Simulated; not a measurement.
# Ir3B2Ce, PBE: a self-consistent calculation at fixed positions

Program: an electronic-structure code (development build), plane waves with its own PAW datasets. The cell matches entry 1510964 of the Crystallography Open Database, at 1.037 times its volume per atom.

## Input

Lengths are in Å, energies in eV and positions fractional. Keys for the starting density, mixing and convergence are left out.

```yaml
crystal:
  lattice:
    - [5.58674285, 0.0, 0.0]
    - [-2.79337142, 4.838261, 0.0]
    - [0.0, 0.0, 3.1030713]
  atoms:
    - { symbol: Ir, position: [0.5, 0.0, 0.5] }
    - { symbol: Ir, position: [0.5, 0.5, 0.5] }
    - { symbol: Ir, position: [0.0, 0.5, 0.5] }
    - { symbol: B, position: [0.3333, 0.6667, 0.0] }
    - { symbol: B, position: [0.6666, 0.3333, 0.0] }
    - { symbol: Ce, position: [0.0, 0.0, 0.0] }
kpoints:
  mp_grid: { grid: [4, 4, 6], shift: [0.0, 0.0, 0.0] }
magnetization:
  spin_polarized: true
scf:
  occupations: { method: tetrahedron }
hamiltonian:
  pseudopotentials: { kind: paw }
  xc: pbe
basis:
  ecutwfc: 420
```

## Result

- Free energy: -42697.3051 eV per cell, -7116.2175 eV per atom (its zero depends on the PAW datasets)
- Valence electrons: 69
- k-points at the start of the run: 28
- Spin: collinear
- Total spin moment of the cell: about 0.7 μB

Electrons near each atom are the smooth valence density's integral over a sphere (radii in Å: Ir 1.40, B 1.15, Ce 1.40). The spheres may overlap, only waves up to 11 Å⁻¹ are summed, and the values aren't ionic charges. The spin moments are the program's own, from other spheres that don't overlap.

| Atom | Electrons | Spin moment, μB |
|---|---|---|
| Ir 1 | 16.23 | -0.02 |
| Ir 2 | 16.23 | -0.02 |
| Ir 3 | 16.23 | -0.02 |
| B 4 | 3.10 | 0.00 |
| B 5 | 3.10 | 0.00 |
| Ce 6 | 9.44 | 0.66 |

Long-wave Fourier components of the smooth valence density, as its integral over the cell times exp(-iG·r), in electrons:

| h k l | d, Å | Re | Im |
|---|---|---|---|
| 1 0 0 | 4.838 | -7.78 | 0.00 |
| 1 -1 0 | 4.838 | -7.78 | 0.00 |
| 0 1 0 | 4.838 | -7.78 | 0.00 |
| 0 0 1 | 3.103 | -23.1 | 0.00 |
| 2 -1 0 | 2.793 | -3.01 | 0.00 |
| 1 1 0 | 2.793 | -3.01 | 0.00 |
| 1 -2 0 | 2.793 | -3.01 | 0.00 |
| 1 0 1 | 2.612 | 10.9 | 0.00 |
| 1 0 -1 | 2.612 | 10.9 | 0.00 |
| 1 -1 1 | 2.612 | 10.9 | 0.00 |
| 1 -1 -1 | 2.612 | 10.9 | 0.00 |
| 0 1 1 | 2.612 | 10.9 | 0.00 |
| 0 1 -1 | 2.612 | 10.9 | 0.00 |
| 2 0 0 | 2.419 | 25.0 | 0.00 |

This state isn't known to be the ground state. An open f shell has many self-consistent states, and a run often ends in a higher one.
